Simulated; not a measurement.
# NiKNa2O2, HSE06: a self-consistent calculation at fixed positions

Program: an electronic-structure code (development build), plane waves with its own PAW datasets. The cell is a known structure type with other elements put in, at an estimated volume. It was generated, and needn't be a real material.

## Input

Lengths are in Å, energies in eV and positions fractional. Keys for the starting density, mixing and convergence are left out.

```yaml
crystal:
  lattice:
    - [0.0, 4.305688, 0.0]
    - [4.305688, 0.0, 0.0]
    - [2.152844, 2.152844, -5.418679]
  atoms:
    - { symbol: Ni, position: [0.0, 0.0, 0.0], spin: 2.0 }
    - { symbol: K, position: [0.581, 0.581, 0.838], spin: 0.0 }
    - { symbol: Na, position: [0.266, 0.766, 0.468], spin: 0.0 }
    - { symbol: Na, position: [0.766, 0.266, 0.468], spin: 0.0 }
    - { symbol: O, position: [0.833, 0.833, 0.334], spin: 0.0 }
    - { symbol: O, position: [0.159, 0.159, 0.682], spin: 0.0 }
kpoints:
  mp_grid: { grid: [5, 5, 4], shift: [0, 0, 0] }
magnetization:
  spin_polarized: true
scf:
  occupations: { method: gaussian, width: 0.2726 }
hamiltonian:
  pseudopotentials: { kind: paw }
  xc: hse06
basis:
  ecutwfc: 420
```

## Result

- Free energy: -11485.8437 eV per cell, -1914.3073 eV per atom (its zero depends on the PAW datasets)
- Energy extrapolated to zero smearing: -11485.8437 eV per cell
- Valence electrons: 57
- k-points at the start of the run: 33
- Spin: collinear
- Total spin moment of the cell: about 1.0 μB

Electrons near each atom are the smooth valence density's integral over a sphere (radii in Å: Ni 1.38, K 1.40, Na 1.40, O 0.95). The spheres may overlap, only waves up to 11 Å⁻¹ are summed, and the values aren't ionic charges. The spin moments are the program's own, from other spheres that don't overlap.

| Atom | Electrons | Spin moment, μB |
|---|---|---|
| Ni 1 | 18.33 | 0.90 |
| K 2 | 7.88 | -0.01 |
| Na 3 | 8.46 | 0.00 |
| Na 4 | 8.46 | 0.00 |
| O 5 | 5.70 | 0.05 |
| O 6 | 5.70 | 0.06 |

Long-wave Fourier components of the smooth valence density, as its integral over the cell times exp(-iG·r), in electrons:

| h k l | d, Å | Re | Im |
|---|---|---|---|
| 0 0 1 | 5.419 | -0.75 | 3.21 |
| 0 1 0 | 4.001 | 15.3 | 3.21 |
| 0 1 1 | 4.001 | 15.3 | -3.21 |
| 1 0 0 | 4.001 | 15.3 | 3.21 |
| 1 0 1 | 4.001 | 15.3 | -3.21 |
| 1 1 1 | 3.045 | 14.6 | 0.00 |
| 1 -1 0 | 3.045 | 14.4 | 0.00 |
| 0 1 2 | 2.767 | 4.21 | -4.02 |
| 0 1 -1 | 2.767 | 4.21 | 4.02 |
| 1 0 2 | 2.767 | 4.21 | -4.02 |
| 1 0 -1 | 2.767 | 4.21 | 4.02 |
| 0 0 2 | 2.709 | 18.0 | 9.66 |
| 1 1 0 | 2.654 | 23.6 | -6.55 |
| 1 1 2 | 2.654 | 23.6 | 6.54 |

This state isn't known to be the ground state.
